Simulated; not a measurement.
# B6Bi6Ca3, r2SCAN: a self-consistent calculation at fixed positions

Program: an electronic-structure code (development build), plane waves with its own PAW datasets. The cell is a slab in vacuum. It was generated, and needn't be a real material.

## Input

Lengths are in Å, energies in eV and positions fractional. Keys for the starting density, mixing and convergence are left out.

```yaml
crystal:
  lattice:
    - [4.627644, 0.0, 0.0]
    - [2.177335, 3.957277, 0.0]
    - [0.0, 0.0, 37.8203104]
  atoms:
    - { symbol: B, position: [0.275568, 0.269257, 0.39150041] }
    - { symbol: B, position: [0.228238, 0.210393, 0.58614594] }
    - { symbol: B, position: [0.189547, 0.125998, 0.77525304] }
    - { symbol: B, position: [0.615706, 0.646596, 0.34421847] }
    - { symbol: B, position: [0.578398, 0.554628, 0.53560605] }
    - { symbol: B, position: [0.529926, 0.492649, 0.72814874] }
    - { symbol: Bi, position: [0.316315, 0.271106, 0.3187275] }
    - { symbol: Bi, position: [0.239923, 0.243057, 0.50994983] }
    - { symbol: Bi, position: [0.199128, 0.172983, 0.70196619] }
    - { symbol: Bi, position: [0.656872, 0.659374, 0.22474697] }
    - { symbol: Bi, position: [0.616304, 0.580558, 0.41706409] }
    - { symbol: Bi, position: [0.56359, 0.514959, 0.61020251] }
    - { symbol: Ca, position: [0.989824, 0.971945, 0.27368721] }
    - { symbol: Ca, position: [0.919512, 0.921801, 0.4645212] }
    - { symbol: Ca, position: [0.868763, 0.85916, 0.65465038] }
kpoints:
  mp_grid: { grid: [5, 5, 1], shift: [0.0, 0.0, 0.0] }
magnetization:
  spin_polarized: false
scf:
  occupations: { method: fermi_dirac }
  lower_state_search: "off"
hamiltonian:
  pseudopotentials: { kind: paw }
  xc: r2scan
efield:
  axis: 3
  dipole_correction: true
  amplitude: 0.094
basis:
  ecutwfc: 500
```

## Result

- Free energy: -80851.9018 eV per cell, -5390.1268 eV per atom (its zero depends on the PAW datasets)
- Energy extrapolated to zero smearing: -80851.7883 eV per cell
- Valence electrons: 138
- k-points at the start of the run: 13
- Spin: not polarised

Electrons near each atom are the smooth valence density's integral over a sphere (radii in Å: B 1.15, Bi 1.40, Ca 1.40). The spheres may overlap, only waves up to 11 Å⁻¹ are summed, and the values aren't ionic charges.

| Atom | Electrons |
|---|---|
| B 1 | 2.08 |
| B 2 | 2.08 |
| B 3 | 1.85 |
| B 4 | 2.09 |
| B 5 | 2.07 |
| B 6 | 2.02 |
| Bi 7 | 12.86 |
| Bi 8 | 12.87 |
| Bi 9 | 12.88 |
| Bi 10 | 12.78 |
| Bi 11 | 12.87 |
| Bi 12 | 12.88 |
| Ca 13 | 8.43 |
| Ca 14 | 8.43 |
| Ca 15 | 8.44 |

Long-wave Fourier components of the smooth valence density, as its integral over the cell times exp(-iG·r), in electrons:

| h k l | d, Å | Re | Im |
|---|---|---|---|
| 0 0 1 | 37.820 | -73.8 | -11.1 |
| 0 0 2 | 18.910 | -17.1 | -5.54 |
| 0 0 3 | 12.607 | 19.0 | 9.90 |
| 0 0 4 | 9.455 | 14.5 | 13.9 |
| 0 0 5 | 7.564 | -11.0 | -20.5 |
| 0 0 6 | 6.303 | -1.11 | 3.41 |
| 0 0 7 | 5.403 | -1.46 | -1.54 |
| 0 0 8 | 4.728 | 0.17 | 7.61 |
| 0 0 9 | 4.202 | -4.28 | 8.48 |
| 1 0 0 | 4.054 | -9.88 | -4.00 |
| 1 0 1 | 4.031 | 16.0 | 10.3 |
| 1 0 -1 | 4.031 | -3.23 | -1.55 |
| 1 0 2 | 3.964 | 1.97 | 0.25 |
| 1 0 -2 | 3.964 | -6.06 | 1.75 |

This state isn't known to be the ground state.
